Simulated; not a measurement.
# Cu4S4Fe4O4, PBE +U: a self-consistent calculation at fixed positions

Program: an electronic-structure code (development build), plane waves with its own PAW datasets. The cell matches entry 7129253 of the Crystallography Open Database, at 1.010 times its volume per atom.

## Input

Lengths are in Å, energies in eV and positions fractional. Keys for the starting density, mixing and convergence are left out.

```yaml
crystal:
  lattice:
    - [3.83437733, 0.0, 0.0]
    - [0.0, 3.83437733, 0.0]
    - [0.0, 0.0, 17.34644656]
  atoms:
    - { symbol: Cu, position: [0.75, 0.25, 0.25] }
    - { symbol: Cu, position: [0.75, 0.25, 0.75] }
    - { symbol: Cu, position: [0.25, 0.75, 0.25] }
    - { symbol: Cu, position: [0.25, 0.75, 0.75] }
    - { symbol: S, position: [0.25, 0.25, 0.1721] }
    - { symbol: S, position: [0.25, 0.25, 0.6721] }
    - { symbol: S, position: [0.75, 0.75, 0.3279] }
    - { symbol: S, position: [0.75, 0.75, 0.8279] }
    - { symbol: Fe, position: [0.25, 0.75, 0.0] }
    - { symbol: Fe, position: [0.25, 0.75, 0.5] }
    - { symbol: Fe, position: [0.75, 0.25, 0.0] }
    - { symbol: Fe, position: [0.75, 0.25, 0.5] }
    - { symbol: O, position: [0.25, 0.25, 0.4628] }
    - { symbol: O, position: [0.25, 0.25, 0.9628] }
    - { symbol: O, position: [0.75, 0.75, 0.0372] }
    - { symbol: O, position: [0.75, 0.75, 0.5372] }
kpoints:
  mp_grid: { grid: [5, 5, 1], shift: [0.0, 0.0, 0.0] }
magnetization:
  spin_polarized: true
scf:
  occupations: { method: gaussian, width: 0.1513 }
hamiltonian:
  pseudopotentials: { kind: paw }
  xc: pbe
  hubbard: { projectors: atomic, sites: [{ species: Fe, l: d, u_eff: 1.46 }] }
basis:
  ecutwfc: 420
```

## Result

- Free energy: -50294.2389 eV per cell, -3143.3899 eV per atom (its zero depends on the PAW datasets)
- Energy extrapolated to zero smearing: -50294.1755 eV per cell
- Valence electrons: 188
- k-points at the start of the run: 13 (the crystal's symmetry wasn't imposed)
- Spin: collinear
- Total spin moment of the cell: about 0.0 μB

Electrons near each atom are the smooth valence density's integral over a sphere (radii in Å: Cu 1.40, S 1.32, Fe 1.40, O 0.95). The spheres may overlap, only waves up to 11 Å⁻¹ are summed, and the values aren't ionic charges. The spin moments are the program's own, from other spheres that don't overlap.

| Atom | Electrons | Spin moment, μB |
|---|---|---|
| Cu 1 | 18.73 | 0.00 |
| Cu 2 | 18.73 | 0.00 |
| Cu 3 | 18.73 | 0.00 |
| Cu 4 | 18.73 | 0.00 |
| S 5 | 5.31 | 0.00 |
| S 6 | 5.31 | 0.00 |
| S 7 | 5.31 | 0.00 |
| S 8 | 5.31 | 0.00 |
| Fe 9 | 15.58 | -3.27 |
| Fe 10 | 15.58 | -3.27 |
| Fe 11 | 15.58 | 3.27 |
| Fe 12 | 15.58 | 3.27 |
| O 13 | 5.68 | 0.00 |
| O 14 | 5.68 | 0.00 |
| O 15 | 5.68 | 0.00 |
| O 16 | 5.68 | 0.00 |

Long-wave Fourier components of the smooth valence density, as its integral over the cell times exp(-iG·r), in electrons:

| h k l | d, Å | Re | Im |
|---|---|---|---|
| 0 0 2 | 8.673 | -3.96 | 0.00 |
| 0 0 4 | 4.337 | 125 | 0.00 |
| 0 1 2 | 3.507 | -1.94 | 0.00 |
| 0 1 -2 | 3.507 | 1.94 | 0.00 |
| 1 0 2 | 3.507 | -1.94 | 0.00 |
| 1 0 -2 | 3.507 | 1.94 | 0.00 |
| 0 0 6 | 2.891 | -0.73 | 0.00 |
| 0 1 4 | 2.873 | 22.9 | 0.00 |
| 0 1 -4 | 2.873 | -22.9 | 0.00 |
| 1 0 4 | 2.873 | 22.9 | 0.00 |
| 1 0 -4 | 2.873 | -22.9 | 0.00 |
| 1 1 0 | 2.711 | 72.7 | 0.00 |
| 1 -1 0 | 2.711 | -72.7 | 0.00 |
| 1 1 2 | 2.588 | -22.5 | 0.00 |

This state isn't known to be the ground state.
